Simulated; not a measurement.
# B3BiO6Ge2Ag2Ba, BLYP: a self-consistent calculation at fixed positions

Program: an electronic-structure code (development build), plane waves with its own PAW datasets. The cell is a stack of two films. It was generated, and needn't be a real material.

## Input

Lengths are in Å, energies in eV and positions fractional. Keys for the starting density, mixing and convergence are left out.

```yaml
crystal:
  lattice:
    - [6.345946, -0.044845, -0.015674]
    - [1.341216, -4.410953, 0.000716]
    - [-0.022079, -0.00836, 9.162487]
  atoms:
    - { symbol: B, position: [0.097461, 0.077799, 0.057725] }
    - { symbol: B, position: [0.948321, 0.175085, 0.342959] }
    - { symbol: B, position: [0.28307, 0.533362, 0.096284] }
    - { symbol: Bi, position: [0.631021, 0.897827, 0.191748] }
    - { symbol: O, position: [0.106174, 0.314296, 0.373423] }
    - { symbol: O, position: [0.129765, 0.417206, 0.038582] }
    - { symbol: O, position: [0.789315, 0.103586, 0.423129] }
    - { symbol: O, position: [0.462495, 0.367852, 0.145494] }
    - { symbol: O, position: [0.279904, 0.844998, 0.104423] }
    - { symbol: O, position: [0.933116, 0.090329, 0.179572] }
    - { symbol: Ge, position: [0.019196, 0.914961, 0.818559] }
    - { symbol: Ge, position: [0.62058, 0.155805, 0.930083] }
    - { symbol: Ag, position: [0.083662, 0.878918, 0.526229] }
    - { symbol: Ag, position: [0.245986, 0.331032, 0.744012] }
    - { symbol: Ba, position: [0.659354, 0.623193, 0.648151] }
kpoints:
  mp_grid: { grid: [3, 4, 2], shift: [0.5, 0.5, 0.5] }
magnetization:
  spin_polarized: false
scf:
  occupations: { method: fermi_dirac }
  lower_state_search: "off"
hamiltonian:
  pseudopotentials: { kind: paw }
  xc: blyp
basis:
  ecutwfc: 420
```

## Result

- Free energy: -46102.3655 eV per cell, -3073.4910 eV per atom (its zero depends on the PAW datasets)
- Energy extrapolated to zero smearing: -46102.3048 eV per cell
- Valence electrons: 136
- k-points at the start of the run: 12
- Spin: not polarised

Electrons near each atom are the smooth valence density's integral over a sphere (radii in Å: B 1.15, Bi 1.40, O 0.95, Ge 1.40, Ag 1.40, Ba 1.40). The spheres may overlap, only waves up to 11 Å⁻¹ are summed, and the values aren't ionic charges.

| Atom | Electrons |
|---|---|
| B 1 | 4.03 |
| B 2 | 4.94 |
| B 3 | 5.84 |
| Bi 4 | 12.72 |
| O 5 | 5.75 |
| O 6 | 5.91 |
| O 7 | 5.86 |
| O 8 | 6.02 |
| O 9 | 6.03 |
| O 10 | 5.86 |
| Ge 11 | 12.88 |
| Ge 12 | 12.83 |
| Ag 13 | 18.16 |
| Ag 14 | 18.01 |
| Ba 15 | 7.32 |

Long-wave Fourier components of the smooth valence density, as its integral over the cell times exp(-iG·r), in electrons:

| h k l | d, Å | Re | Im |
|---|---|---|---|
| 0 0 1 | 9.162 | 9.18 | 6.47 |
| 1 0 0 | 6.058 | 18.2 | -12.9 |
| 1 0 -1 | 5.066 | -34.5 | -6.10 |
| 1 0 1 | 5.042 | -5.19 | 10.0 |
| 0 0 2 | 4.581 | -5.16 | -9.73 |
| 0 1 0 | 4.401 | 26.5 | -11.6 |
| 1 1 0 | 4.206 | 10.8 | 24.1 |
| 0 1 1 | 3.970 | 2.44 | -18.5 |
| 0 1 -1 | 3.965 | -3.61 | -4.56 |
| 1 1 -1 | 3.825 | 1.82 | 12.0 |
| 1 1 1 | 3.820 | -18.9 | 11.5 |
| 1 0 -2 | 3.663 | 16.1 | -8.12 |
| 1 0 2 | 3.645 | -2.09 | 13.7 |
| 0 1 2 | 3.177 | 22.5 | 14.9 |

This state isn't known to be the ground state.
